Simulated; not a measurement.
# DyC2Ni, PBE: a self-consistent calculation at fixed positions

Program: an electronic-structure code (development build), plane waves with its own PAW datasets. The cell matches entry 1540777 of the Crystallography Open Database, at 1.002 times its volume per atom.

## Input

Lengths are in Å, energies in eV and positions fractional. Keys for the starting density, mixing and convergence are left out.

```yaml
crystal:
  lattice:
    - [-3.554777, 0.0, 0.0]
    - [0.0, -2.246755, 3.011353]
    - [0.0, 2.246755, 3.011353]
  atoms:
    - { symbol: Dy, position: [0.0, 0.0, 0.0] }
    - { symbol: C, position: [0.5, 0.145, 0.453] }
    - { symbol: C, position: [0.5, 0.453, 0.145] }
    - { symbol: Ni, position: [0.5, 0.622, 0.622] }
kpoints:
  mp_grid: { grid: [5, 5, 5], shift: [0.0, 0.0, 0.0] }
magnetization:
  spin_polarized: false
scf:
  occupations: { method: fermi_dirac }
  lower_state_search: "off"
hamiltonian:
  pseudopotentials: { kind: paw }
  xc: pbe
basis:
  ecutwfc: 420
```

## Result

- Free energy: -16944.4918 eV per cell, -4236.1230 eV per atom (its zero depends on the PAW datasets)
- Energy extrapolated to zero smearing: -16944.1102 eV per cell
- Valence electrons: 46
- k-points at the start of the run: 27
- Spin: not polarised

Electrons near each atom are the smooth valence density's integral over a sphere (radii in Å: Dy 1.40, C 1.06, Ni 1.38). The spheres may overlap, only waves up to 11 Å⁻¹ are summed, and the values aren't ionic charges.

| Atom | Electrons |
|---|---|
| Dy 1 | 18.00 |
| C 2 | 4.22 |
| C 3 | 4.22 |
| Ni 4 | 18.49 |

Long-wave Fourier components of the smooth valence density, as its integral over the cell times exp(-iG·r), in electrons:

| h k l | d, Å | Re | Im |
|---|---|---|---|
| 0 1 0 | 3.602 | 2.73 | 7.26 |
| 0 0 1 | 3.602 | 2.73 | 7.26 |
| 1 0 0 | 3.555 | -5.95 | 0.00 |
| 0 1 1 | 3.011 | 9.30 | -10.9 |
| 1 0 1 | 2.530 | 20.6 | -6.56 |
| 1 0 -1 | 2.530 | 20.6 | 6.56 |
| 1 1 0 | 2.530 | 20.6 | -6.56 |
| 1 -1 0 | 2.530 | 20.6 | 6.56 |
| 1 1 1 | 2.298 | 12.3 | 9.74 |
| 1 -1 -1 | 2.298 | 12.3 | -9.74 |
| 0 1 -1 | 2.247 | 20.1 | 0.00 |
| 1 1 -1 | 1.899 | -1.09 | 0.00 |
| 1 -1 1 | 1.899 | -1.09 | 0.00 |
| 0 2 1 | 1.833 | 15.0 | 7.88 |

This state isn't known to be the ground state.
